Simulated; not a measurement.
# Bi4Fe4O12, PBE +U: a self-consistent calculation at fixed positions

Program: an electronic-structure code (development build), plane waves with its own PAW datasets. The cell matches entry 2102909 of the Crystallography Open Database, at 1.017 times its volume per atom.

## Input

Lengths are in Å, energies in eV and positions fractional. Keys for the starting density, mixing and convergence are left out.

```yaml
crystal:
  lattice:
    - [0.0, 3.23902514, 9.29813628]
    - [-2.80507216, -1.61950252, 9.29813628]
    - [2.80507216, -1.61950252, 9.29813628]
  atoms:
    - { symbol: Bi, position: [0.0, 0.0, 0.0] }
    - { symbol: Bi, position: [0.5, 0.5, 0.5] }
    - { symbol: Bi, position: [0.25, 0.25, 0.25] }
    - { symbol: Bi, position: [0.75, 0.75, 0.75] }
    - { symbol: Fe, position: [0.110105, 0.110105, 0.110105], spin: 4.0 }
    - { symbol: Fe, position: [0.610105, 0.610105, 0.610105], spin: 4.0 }
    - { symbol: Fe, position: [0.360105, 0.360105, 0.360105], spin: -4.0 }
    - { symbol: Fe, position: [0.860105, 0.860105, 0.860105], spin: -4.0 }
    - { symbol: O, position: [0.494015, 0.029015, 0.904715] }
    - { symbol: O, position: [0.994015, 0.529015, 0.404715] }
    - { symbol: O, position: [0.404715, 0.994015, 0.529015] }
    - { symbol: O, position: [0.904715, 0.494015, 0.029015] }
    - { symbol: O, position: [0.029015, 0.904715, 0.494015] }
    - { symbol: O, position: [0.529015, 0.404715, 0.994015] }
    - { symbol: O, position: [0.279015, 0.744015, 0.154715] }
    - { symbol: O, position: [0.779015, 0.244015, 0.654715] }
    - { symbol: O, position: [0.244015, 0.654715, 0.779015] }
    - { symbol: O, position: [0.744015, 0.154715, 0.279015] }
    - { symbol: O, position: [0.154715, 0.279015, 0.744015] }
    - { symbol: O, position: [0.654715, 0.779015, 0.244015] }
kpoints:
  mp_grid: { grid: [4, 4, 4], shift: [0.5, 0.5, 0.5] }
magnetization:
  spin_polarized: true
scf:
  occupations: { method: cold, width: 0.0253 }
hamiltonian:
  pseudopotentials: { kind: paw }
  xc: pbe
  hubbard:
    projectors: all-electron-ortho-atomic
    sites: [{ species: Fe, l: d, u_eff: 2.72 }]
basis:
  ecutwfc: 420
```

## Result

- Free energy: -74307.2321 eV per cell, -3715.3616 eV per atom (its zero depends on the PAW datasets)
- Energy extrapolated to zero smearing: -74307.2321 eV per cell
- Valence electrons: 196
- k-points at the start of the run: 12
- Spin: collinear
- Total spin moment of the cell: about 0.0 μB

Electrons near each atom are the smooth valence density's integral over a sphere (radii in Å: Bi 1.40, Fe 1.40, O 0.95). The spheres may overlap, only waves up to 11 Å⁻¹ are summed, and the values aren't ionic charges. The spin moments are the program's own, from other spheres that don't overlap.

| Atom | Electrons | Spin moment, μB |
|---|---|---|
| Bi 1 | 12.64 | 0.00 |
| Bi 2 | 12.64 | 0.00 |
| Bi 3 | 12.64 | 0.00 |
| Bi 4 | 12.64 | 0.00 |
| Fe 5 | 15.77 | 3.73 |
| Fe 6 | 15.77 | 3.73 |
| Fe 7 | 15.77 | -3.73 |
| Fe 8 | 15.77 | -3.73 |
| O 9 | 5.67 | 0.05 |
| O 10 | 5.67 | 0.05 |
| O 11 | 5.67 | 0.05 |
| O 12 | 5.67 | 0.05 |
| O 13 | 5.67 | 0.05 |
| O 14 | 5.67 | 0.05 |
| O 15 | 5.67 | -0.05 |
| O 16 | 5.67 | -0.05 |
| O 17 | 5.67 | -0.05 |
| O 18 | 5.67 | -0.05 |
| O 19 | 5.67 | -0.05 |
| O 20 | 5.67 | -0.05 |

Long-wave Fourier components of the smooth valence density, as its integral over the cell times exp(-iG·r), in electrons:

| h k l | d, Å | Re | Im |
|---|---|---|---|
| 2 1 1 | 3.986 | -19.5 | -32.2 |
| 1 1 2 | 3.986 | -19.5 | -32.2 |
| 1 2 1 | 3.986 | -19.5 | -32.2 |
| 3 2 3 | 2.833 | 52.4 | 17.2 |
| 2 3 3 | 2.833 | 52.4 | 17.2 |
| 3 3 2 | 2.833 | 52.4 | 17.2 |
| 0 1 -1 | 2.805 | 53.0 | 0.00 |
| 1 0 -1 | 2.805 | 53.0 | 0.00 |
| 1 -1 0 | 2.805 | 53.0 | 0.00 |
| 2 1 3 | 2.402 | -17.3 | 13.4 |
| 3 1 2 | 2.402 | 17.3 | -13.4 |
| 3 2 1 | 2.402 | -17.3 | 13.4 |
| 2 3 1 | 2.402 | 17.3 | -13.4 |
| 1 2 3 | 2.402 | 17.3 | -13.4 |

This state isn't known to be the ground state.
